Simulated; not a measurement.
# Mg2Bi2Nb, PBE: a self-consistent calculation at fixed positions

Program: an electronic-structure code (development build), plane waves with its own PAW datasets. The cell is a known structure type with other elements put in, then strained and with its atoms displaced. It was generated, and needn't be a real material.

## Input

Lengths are in Å, energies in eV and positions fractional. Keys for the starting density, mixing and convergence are left out.

```yaml
crystal:
  lattice:
    - [2.294595, 3.912726, -0.112206]
    - [-2.392521, 3.969263, -0.037846]
    - [-0.120738, -0.140664, 7.55909]
  atoms:
    - { symbol: Mg, position: [0.349044, 0.319161, 0.621933] }
    - { symbol: Mg, position: [0.657238, 0.654464, 0.373112] }
    - { symbol: Bi, position: [0.298151, 0.369508, 0.23544] }
    - { symbol: Bi, position: [0.662935, 0.672575, 0.772416] }
    - { symbol: Nb, position: [0.01724, 0.013103, 0.988798] }
kpoints:
  mp_grid: { grid: [5, 5, 3], shift: [0.0, 0.5, 0.5] }
magnetization:
  spin_polarized: false
scf:
  occupations: { method: gaussian, width: 0.0332 }
  lower_state_search: "off"
hamiltonian:
  pseudopotentials: { kind: paw }
  xc: pbe
basis:
  ecutwfc: 420
```

## Result

- Free energy: -33190.8602 eV per cell, -6638.1720 eV per atom (its zero depends on the PAW datasets)
- Energy extrapolated to zero smearing: -33190.8581 eV per cell
- Valence electrons: 63
- k-points at the start of the run: 38
- Spin: not polarised

Electrons near each atom are the smooth valence density's integral over a sphere (radii in Å: Mg 1.40, Bi 1.40, Nb 1.40). The spheres may overlap, only waves up to 11 Å⁻¹ are summed, and the values aren't ionic charges.

| Atom | Electrons |
|---|---|
| Mg 1 | 8.89 |
| Mg 2 | 8.94 |
| Bi 3 | 13.01 |
| Bi 4 | 12.99 |
| Nb 5 | 10.98 |

Long-wave Fourier components of the smooth valence density, as its integral over the cell times exp(-iG·r), in electrons:

| h k l | d, Å | Re | Im |
|---|---|---|---|
| 0 0 1 | 7.552 | 1.52 | 0.53 |
| 0 1 0 | 4.072 | -10.9 | 0.21 |
| 1 0 0 | 3.982 | -8.63 | -1.81 |
| 1 1 0 | 3.938 | -8.51 | -1.98 |
| 0 0 2 | 3.776 | -10.7 | 2.15 |
| 0 1 1 | 3.597 | 6.28 | 3.95 |
| 1 0 -1 | 3.592 | 21.1 | 1.00 |
| 0 1 -1 | 3.571 | 17.7 | -3.01 |
| 1 1 -1 | 3.548 | 4.82 | -1.66 |
| 1 0 1 | 3.456 | 5.17 | -2.07 |
| 1 1 1 | 3.438 | 17.3 | -1.82 |
| 1 0 -2 | 2.807 | 25.9 | -0.62 |
| 0 1 2 | 2.780 | -0.28 | -1.99 |
| 1 1 -2 | 2.779 | -2.28 | -2.25 |

This state isn't known to be the ground state.
